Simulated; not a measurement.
# Ca2Rh2C2O6, a composed functional: a self-consistent calculation at fixed positions

Program: an electronic-structure code (development build), plane waves with its own PAW datasets. The cell is a known structure type with other elements put in, at an estimated volume. It was generated, and needn't be a real material.

## Input

Lengths are in Å, energies in eV and positions fractional. Keys for the starting density, mixing and convergence are left out.

```yaml
crystal:
  lattice:
    - [4.79835746, 0.0, 0.0]
    - [-2.39917873, 4.15550124, 0.0]
    - [0.0, 0.0, 11.60541337]
  atoms:
    - { symbol: Ca, position: [0.3333, 0.6667, 0.305] }
    - { symbol: Ca, position: [0.6666, 0.3333, 0.805] }
    - { symbol: Rh, position: [0.3333, 0.6667, 0.0] }
    - { symbol: Rh, position: [0.6666, 0.3333, 0.5] }
    - { symbol: C, position: [0.0, 0.0, 0.422] }
    - { symbol: C, position: [0.0, 0.0, 0.922] }
    - { symbol: O, position: [0.137, 0.863, 0.425] }
    - { symbol: O, position: [0.274, 0.137, 0.925] }
    - { symbol: O, position: [0.137, 0.274, 0.425] }
    - { symbol: O, position: [0.863, 0.137, 0.925] }
    - { symbol: O, position: [0.726, 0.863, 0.425] }
    - { symbol: O, position: [0.863, 0.726, 0.925] }
kpoints:
  mp_grid: { grid: [4, 4, 2], shift: [0.0, 0.0, 0.5] }
magnetization:
  spin_polarized: false
scf:
  occupations: { method: fermi_dirac }
  lower_state_search: "off"
hamiltonian:
  pseudopotentials: { kind: paw }
  xc: { exchange: b88, correlation: pbe }
basis:
  ecutwfc: 420
```

## Result

- Free energy: -20386.1294 eV per cell, -1698.8441 eV per atom (its zero depends on the PAW datasets)
- Energy extrapolated to zero smearing: -20385.8973 eV per cell
- Valence electrons: 98
- k-points at the start of the run: 10
- Spin: not polarised

Electrons near each atom are the smooth valence density's integral over a sphere (radii in Å: Ca 1.40, Rh 1.40, C 1.06, O 0.95). The spheres may overlap, only waves up to 11 Å⁻¹ are summed, and the values aren't ionic charges.

| Atom | Electrons |
|---|---|
| Ca 1 | 8.66 |
| Ca 2 | 8.66 |
| Rh 3 | 15.79 |
| Rh 4 | 15.79 |
| C 5 | 8.11 |
| C 6 | 8.11 |
| O 7 | 6.26 |
| O 8 | 6.26 |
| O 9 | 6.26 |
| O 10 | 6.26 |
| O 11 | 6.26 |
| O 12 | 6.26 |

Long-wave Fourier components of the smooth valence density, as its integral over the cell times exp(-iG·r), in electrons:

| h k l | d, Å | Re | Im |
|---|---|---|---|
| 0 0 2 | 5.803 | 41.0 | 42.8 |
| 0 1 0 | 4.155 | -3.04 | 0.00 |
| 1 0 0 | 4.155 | -3.05 | -0.01 |
| 1 -1 0 | 4.155 | -3.05 | -0.01 |
| 0 1 1 | 3.912 | 13.5 | 13.4 |
| 0 1 -1 | 3.912 | -13.5 | 13.4 |
| 1 0 1 | 3.912 | -13.5 | -13.4 |
| 1 0 -1 | 3.912 | 13.5 | -13.4 |
| 1 -1 1 | 3.912 | 13.5 | 13.4 |
| 1 -1 -1 | 3.912 | -13.5 | 13.4 |
| 0 1 2 | 3.378 | 2.00 | 8.84 |
| 0 1 -2 | 3.378 | 2.00 | -8.84 |
| 1 0 2 | 3.378 | 1.99 | 8.84 |
| 1 0 -2 | 3.378 | 1.99 | -8.84 |

This state isn't known to be the ground state.
